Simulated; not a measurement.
# S4FCu3, a composed functional: a self-consistent calculation at fixed positions

Program: an electronic-structure code (development build), plane waves with its own PAW datasets. The cell is a known structure type with other elements put in, then strained and with its atoms displaced. It was generated, and needn't be a real material.

## Input

Lengths are in Å, energies in eV and positions fractional. Keys for the starting density, mixing and convergence are left out.

```yaml
crystal:
  lattice:
    - [-3.167326, 3.233648, 3.448206]
    - [3.241468, -3.298179, 3.586879]
    - [3.251142, 3.381995, -3.512737]
  atoms:
    - { symbol: S, position: [0.333778, 0.274006, 0.320785] }
    - { symbol: S, position: [0.677449, 0.990352, 0.991201] }
    - { symbol: S, position: [0.004396, 0.047059, 0.669736] }
    - { symbol: S, position: [0.967793, 0.661584, 0.012059] }
    - { symbol: F, position: [0.998751, 0.008968, 0.008724] }
    - { symbol: Cu, position: [0.009054, 0.498534, 0.511462] }
    - { symbol: Cu, position: [0.523458, 0.011119, 0.502478] }
    - { symbol: Cu, position: [0.492152, 0.478905, 0.987083] }
kpoints:
  mp_grid: { grid: [4, 4, 4], shift: [0.0, 0.0, 0.0] }
magnetization:
  spin_polarized: false
scf:
  occupations: { method: gaussian, width: 0.1595 }
  lower_state_search: "off"
hamiltonian:
  pseudopotentials: { kind: paw }
  xc: { exchange: slater, correlation: none }
basis:
  ecutwfc: 420
```

## Result

- Free energy: -23565.9066 eV per cell, -2945.7383 eV per atom (its zero depends on the PAW datasets)
- Energy extrapolated to zero smearing: -23565.8550 eV per cell
- Valence electrons: 88
- k-points at the start of the run: 36
- Spin: not polarised

Electrons near each atom are the smooth valence density's integral over a sphere (radii in Å: S 1.32, F 0.96, Cu 1.40). The spheres may overlap, only waves up to 11 Å⁻¹ are summed, and the values aren't ionic charges.

| Atom | Electrons |
|---|---|
| S 1 | 5.21 |
| S 2 | 5.22 |
| S 3 | 5.02 |
| S 4 | 4.99 |
| F 5 | 6.78 |
| Cu 6 | 17.92 |
| Cu 7 | 18.12 |
| Cu 8 | 18.02 |

Long-wave Fourier components of the smooth valence density, as its integral over the cell times exp(-iG·r), in electrons:

| h k l | d, Å | Re | Im |
|---|---|---|---|
| 0 1 -1 | 4.865 | -8.11 | 3.15 |
| 0 1 0 | 4.823 | -5.25 | -5.51 |
| 1 0 0 | 4.772 | -6.15 | 1.63 |
| 1 0 -1 | 4.717 | -6.45 | -0.51 |
| 0 0 1 | 4.693 | -6.27 | 2.34 |
| 1 -1 0 | 4.573 | -5.88 | 0.90 |
| 1 1 -1 | 3.516 | 44.6 | -1.41 |
| 1 -1 1 | 3.307 | 43.8 | -3.39 |
| 1 -1 -1 | 3.245 | 47.4 | -2.73 |
| 0 2 -1 | 2.828 | -9.58 | -2.39 |
| 1 1 0 | 2.817 | -11.3 | 10.3 |
| 1 1 -2 | 2.811 | -9.81 | 7.79 |
| 2 0 -1 | 2.749 | -10.4 | 0.73 |
| 0 1 -2 | 2.749 | -10.2 | 3.11 |

This state isn't known to be the ground state.
